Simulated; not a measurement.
# VB2, r2SCAN: a self-consistent calculation at fixed positions

Program: an electronic-structure code (development build), plane waves with its own PAW datasets. The cell is a known structure type with other elements put in, at an estimated volume. It was generated, and needn't be a real material.

## Input

Lengths are in Å, energies in eV and positions fractional. Keys for the starting density, mixing and convergence are left out.

```yaml
crystal:
  lattice:
    - [1.495832, 2.590857, 0.0]
    - [-1.495832, 2.590857, 0.0]
    - [0.0, 0.0, 3.411262]
  atoms:
    - { symbol: V, position: [0.0, 0.0, 0.0] }
    - { symbol: B, position: [0.3333, 0.3334, 0.5] }
    - { symbol: B, position: [0.6666, 0.6667, 0.5] }
kpoints:
  mp_grid: { grid: [7, 7, 5], shift: [0.0, 0.0, 0.0] }
magnetization:
  spin_polarized: false
scf:
  occupations: { method: gaussian, width: 0.0254 }
  lower_state_search: "off"
hamiltonian:
  pseudopotentials: { kind: paw }
  xc: r2scan
basis:
  ecutwfc: 500
```

## Result

- Free energy: -3232.0042 eV per cell, -1077.3347 eV per atom (its zero depends on the PAW datasets)
- Energy extrapolated to zero smearing: -3232.0040 eV per cell
- Valence electrons: 19
- k-points at the start of the run: 48
- Spin: not polarised

Electrons near each atom are the smooth valence density's integral over a sphere (radii in Å: V 1.40, B 1.15). The spheres may overlap, only waves up to 11 Å⁻¹ are summed, and the values aren't ionic charges.

| Atom | Electrons |
|---|---|
| V 1 | 12.37 |
| B 2 | 3.40 |
| B 3 | 3.40 |

Long-wave Fourier components of the smooth valence density, as its integral over the cell times exp(-iG·r), in electrons:

| h k l | d, Å | Re | Im |
|---|---|---|---|
| 0 0 1 | 3.411 | 5.74 | 0.00 |
| 0 1 0 | 2.591 | 6.25 | 0.00 |
| 1 0 0 | 2.591 | 6.25 | 0.00 |
| 1 1 0 | 2.591 | 6.25 | 0.00 |
| 0 1 1 | 2.063 | 6.46 | 0.00 |
| 0 1 -1 | 2.063 | 6.46 | 0.00 |
| 1 0 1 | 2.063 | 6.46 | 0.00 |
| 1 0 -1 | 2.063 | 6.46 | 0.00 |
| 1 1 1 | 2.063 | 6.46 | 0.00 |
| 1 1 -1 | 2.063 | 6.46 | 0.00 |
| 0 0 2 | 1.706 | 5.12 | 0.00 |
| 1 -1 0 | 1.496 | 3.72 | 0.00 |
| 1 2 0 | 1.496 | 3.72 | 0.00 |
| 2 1 0 | 1.496 | 3.72 | 0.00 |

This state isn't known to be the ground state.
